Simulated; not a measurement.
# N8Be4Si4, PBE: a self-consistent calculation at fixed positions

Program: an electronic-structure code (development build), plane waves with its own PAW datasets. The cell matches entry 1535904 of the Crystallography Open Database, at 1.021 times its volume per atom.

## Input

Lengths are in Å, energies in eV and positions fractional. Keys for the starting density, mixing and convergence are left out.

```yaml
crystal:
  lattice:
    - [5.010954, 0.0, 0.0]
    - [0.0, 5.786207, 0.0]
    - [0.0, 0.0, 4.705887]
  atoms:
    - { symbol: "N", position: [0.083, 0.125, 0.376] }
    - { symbol: "N", position: [0.917, 0.875, 0.876] }
    - { symbol: "N", position: [0.417, 0.625, 0.876] }
    - { symbol: "N", position: [0.583, 0.375, 0.376] }
    - { symbol: Be, position: [0.083, 0.625, 0.0] }
    - { symbol: Be, position: [0.917, 0.375, 0.5] }
    - { symbol: Be, position: [0.417, 0.125, 0.5] }
    - { symbol: Be, position: [0.583, 0.875, 0.0] }
    - { symbol: "N", position: [0.083, 0.625, 0.376] }
    - { symbol: "N", position: [0.917, 0.375, 0.876] }
    - { symbol: "N", position: [0.417, 0.125, 0.876] }
    - { symbol: "N", position: [0.583, 0.875, 0.376] }
    - { symbol: Si, position: [0.083, 0.125, 0.0] }
    - { symbol: Si, position: [0.917, 0.875, 0.5] }
    - { symbol: Si, position: [0.417, 0.625, 0.5] }
    - { symbol: Si, position: [0.583, 0.375, 0.0] }
kpoints:
  mp_grid: { grid: [4, 3, 4], shift: [0.5, 0.0, 0.5] }
magnetization:
  spin_polarized: false
scf:
  occupations: { method: gaussian, width: 0.0446 }
  lower_state_search: "off"
hamiltonian:
  pseudopotentials: { kind: paw }
  xc: pbe
basis:
  ecutwfc: 420
```

## Result

- Free energy: -6005.4330 eV per cell, -375.3396 eV per atom (its zero depends on the PAW datasets)
- Energy extrapolated to zero smearing: -6005.4330 eV per cell
- Valence electrons: 64
- k-points at the start of the run: 8
- Spin: not polarised

Electrons near each atom are the smooth valence density's integral over a sphere (radii in Å: N 1.02, Be 1.31, Si 1.40). The spheres may overlap, only waves up to 11 Å⁻¹ are summed, and the values aren't ionic charges.

| Atom | Electrons |
|---|---|
| N 1 | 5.26 |
| N 2 | 5.26 |
| N 3 | 5.26 |
| N 4 | 5.26 |
| Be 5 | 3.29 |
| Be 6 | 3.29 |
| Be 7 | 3.29 |
| Be 8 | 3.29 |
| N 9 | 5.25 |
| N 10 | 5.25 |
| N 11 | 5.25 |
| N 12 | 5.25 |
| Si 13 | 5.43 |
| Si 14 | 5.43 |
| Si 15 | 5.43 |
| Si 16 | 5.43 |

Long-wave Fourier components of the smooth valence density, as its integral over the cell times exp(-iG·r), in electrons:

| h k l | d, Å | Re | Im |
|---|---|---|---|
| 1 1 0 | 3.788 | 1.81 | 0.00 |
| 1 -1 0 | 3.788 | 1.81 | 0.00 |
| 0 1 1 | 3.651 | 0.01 | -1.96 |
| 0 1 -1 | 3.651 | -0.01 | -1.96 |
| 1 1 1 | 2.951 | -0.04 | -0.56 |
| 1 1 -1 | 2.951 | 0.04 | -0.56 |
| 1 -1 1 | 2.951 | -0.04 | -0.56 |
| 1 -1 -1 | 2.951 | 0.04 | -0.56 |
| 1 2 0 | 2.506 | -13.7 | 0.00 |
| 1 -2 0 | 2.506 | 13.7 | 0.00 |
| 2 0 0 | 2.506 | 13.9 | 0.00 |
| 0 0 2 | 2.353 | 2.85 | 22.3 |
| 2 1 0 | 2.299 | -0.10 | 0.00 |
| 2 -1 0 | 2.299 | 0.10 | 0.00 |

This state isn't known to be the ground state.
